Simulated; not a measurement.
# Y2S6Ag2, HSE06: a self-consistent calculation at fixed positions

Program: an electronic-structure code (development build), plane waves with its own PAW datasets. The cell is a known structure type with other elements put in, then strained and with its atoms displaced. It was generated, and needn't be a real material.

## Input

Lengths are in Å, energies in eV and positions fractional. Keys for the starting density, mixing and convergence are left out.

```yaml
crystal:
  lattice:
    - [3.419445, 0.001685, 0.002108]
    - [1.706213, -7.161018, -0.018474]
    - [-0.00484, -0.021524, -7.903491]
  atoms:
    - { symbol: "Y", position: [0.245887, 0.483084, 0.763206] }
    - { symbol: "Y", position: [0.683649, 0.53994, 0.243163] }
    - { symbol: S, position: [0.852422, 0.218344, 0.768895] }
    - { symbol: S, position: [0.08596, 0.789213, 0.251036] }
    - { symbol: Ag, position: [0.029521, 0.967658, 0.499236] }
    - { symbol: Ag, position: [0.036598, 0.010387, 0.994461] }
    - { symbol: S, position: [0.663936, 0.66308, 0.570045] }
    - { symbol: S, position: [0.285316, 0.341037, 0.093051] }
    - { symbol: S, position: [0.327786, 0.33641, 0.426408] }
    - { symbol: S, position: [0.678811, 0.646848, 0.91616] }
kpoints:
  mp_grid: { grid: [3, 2, 1], shift: [0, 0, 0] }
magnetization:
  spin_polarized: false
scf:
  occupations: { method: gaussian, width: 0.1118 }
hamiltonian:
  pseudopotentials: { kind: paw }
  xc: hse06
basis:
  ecutwfc: 420
```

## Result

The hybrid ran on the mesh above. Its free energy and density were then corrected to a 5×3×3 mesh, by adding the change that a PBE run showed between the two meshes.

- Free energy: -28309.6306 eV per cell, -2830.9631 eV per atom (its zero depends on the PAW datasets)
- Valence electrons: 96
- k-points at the start of the run: 4
- Spin: not polarised

Electrons near each atom are the smooth valence density's integral over a sphere (radii in Å: Y 1.40, S 1.32, Ag 1.40). The spheres may overlap, only waves up to 11 Å⁻¹ are summed, and the values aren't ionic charges.

| Atom | Electrons |
|---|---|
| Y 1 | 9.39 |
| Y 2 | 9.36 |
| S 3 | 5.44 |
| S 4 | 5.55 |
| Ag 5 | 17.95 |
| Ag 6 | 17.99 |
| S 7 | 5.34 |
| S 8 | 5.36 |
| S 9 | 5.22 |
| S 10 | 5.53 |

Long-wave Fourier components of the smooth valence density, as its integral over the cell times exp(-iG·r), in electrons:

| h k l | d, Å | Re | Im |
|---|---|---|---|
| 0 0 1 | 7.903 | 1.28 | 0.10 |
| 0 1 0 | 7.162 | 7.14 | 3.47 |
| 0 1 1 | 5.322 | 3.76 | -4.93 |
| 0 1 -1 | 5.293 | -5.43 | -5.10 |
| 0 0 2 | 3.952 | 16.3 | 2.63 |
| 0 2 0 | 3.581 | 27.2 | 2.02 |
| 0 1 2 | 3.468 | 34.7 | 1.89 |
| 0 1 -2 | 3.452 | 33.5 | 0.66 |
| 1 0 0 | 3.327 | 23.7 | -5.35 |
| 1 1 0 | 3.325 | 25.1 | -3.54 |
| 0 2 1 | 3.268 | 6.07 | -6.23 |
| 0 2 -1 | 3.255 | -1.81 | -8.57 |
| 1 0 -1 | 3.069 | -1.21 | -2.23 |
| 1 1 1 | 3.065 | -3.66 | -4.56 |

This state isn't known to be the ground state.
